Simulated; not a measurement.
# TmZn12, PBE: a self-consistent calculation at fixed positions

Program: an electronic-structure code (development build), plane waves with its own PAW datasets. The cell is a known structure type with other elements put in, then strained and with its atoms displaced. It was generated, and needn't be a real material.

## Input

Lengths are in Å, energies in eV and positions fractional. Keys for the starting density, mixing and convergence are left out.

```yaml
crystal:
  lattice:
    - [-0.013157, -0.000269, 5.205161]
    - [4.401844, -4.434395, 2.591602]
    - [4.405107, 4.424502, -2.614017]
  atoms:
    - { symbol: Tm, position: [0.027246, 0.956296, 0.974139] }
    - { symbol: Zn, position: [0.499298, 0.986196, 0.483273] }
    - { symbol: Zn, position: [0.487175, 0.500058, 0.009157] }
    - { symbol: Zn, position: [0.013082, 0.0014, 0.55206] }
    - { symbol: Zn, position: [0.000254, 0.484436, 0.011844] }
    - { symbol: Zn, position: [0.491181, 0.77545, 0.795746] }
    - { symbol: Zn, position: [0.223494, 0.23277, 0.778736] }
    - { symbol: Zn, position: [0.513787, 0.237717, 0.235463] }
    - { symbol: Zn, position: [0.700056, 0.776714, 0.196428] }
    - { symbol: Zn, position: [0.998842, 0.360806, 0.353867] }
    - { symbol: Zn, position: [0.338554, 0.661199, 0.386744] }
    - { symbol: Zn, position: [0.000741, 0.656712, 0.636284] }
    - { symbol: Zn, position: [0.629973, 0.327459, 0.614714] }
kpoints:
  mp_grid: { grid: [4, 3, 3], shift: [0.5, 0.5, 0.0] }
magnetization:
  spin_polarized: false
scf:
  occupations: { method: fermi_dirac, width: 0.0166 }
  lower_state_search: "off"
hamiltonian:
  pseudopotentials: { kind: paw }
  xc: pbe
basis:
  ecutwfc: 420
```

## Result

- Free energy: -52740.2819 eV per cell, -4056.9448 eV per atom (its zero depends on the PAW datasets)
- Energy extrapolated to zero smearing: -52740.2676 eV per cell
- Valence electrons: 167
- k-points at the start of the run: 18
- Spin: not polarised

Electrons near each atom are the smooth valence density's integral over a sphere (radii in Å: Tm 1.40, Zn 1.40). The spheres may overlap, only waves up to 11 Å⁻¹ are summed, and the values aren't ionic charges.

| Atom | Electrons |
|---|---|
| Tm 1 | 20.90 |
| Zn 2 | 11.47 |
| Zn 3 | 11.52 |
| Zn 4 | 11.63 |
| Zn 5 | 11.50 |
| Zn 6 | 11.48 |
| Zn 7 | 11.42 |
| Zn 8 | 11.39 |
| Zn 9 | 11.42 |
| Zn 10 | 11.25 |
| Zn 11 | 11.30 |
| Zn 12 | 11.35 |
| Zn 13 | 11.38 |

Long-wave Fourier components of the smooth valence density, as its integral over the cell times exp(-iG·r), in electrons:

| h k l | d, Å | Re | Im |
|---|---|---|---|
| 0 1 0 | 6.253 | 1.60 | 5.55 |
| 0 0 1 | 6.239 | 0.42 | 3.96 |
| 1 0 -1 | 4.491 | 0.36 | -11.6 |
| 1 1 -1 | 4.488 | -0.09 | -9.15 |
| 1 0 0 | 4.487 | 5.10 | -6.17 |
| 1 1 0 | 4.471 | 6.12 | -0.87 |
| 0 1 -1 | 4.429 | -2.96 | -1.88 |
| 0 1 1 | 4.403 | -7.19 | 14.0 |
| 1 -1 0 | 3.155 | 10.6 | -1.96 |
| 1 1 -2 | 3.152 | 12.0 | 3.01 |
| 1 -1 -1 | 3.152 | 20.5 | -10.0 |
| 1 2 -1 | 3.149 | 16.5 | 5.23 |
| 1 0 -2 | 3.148 | 2.58 | -0.92 |
| 1 0 1 | 3.145 | 18.4 | 8.32 |

This state isn't known to be the ground state.
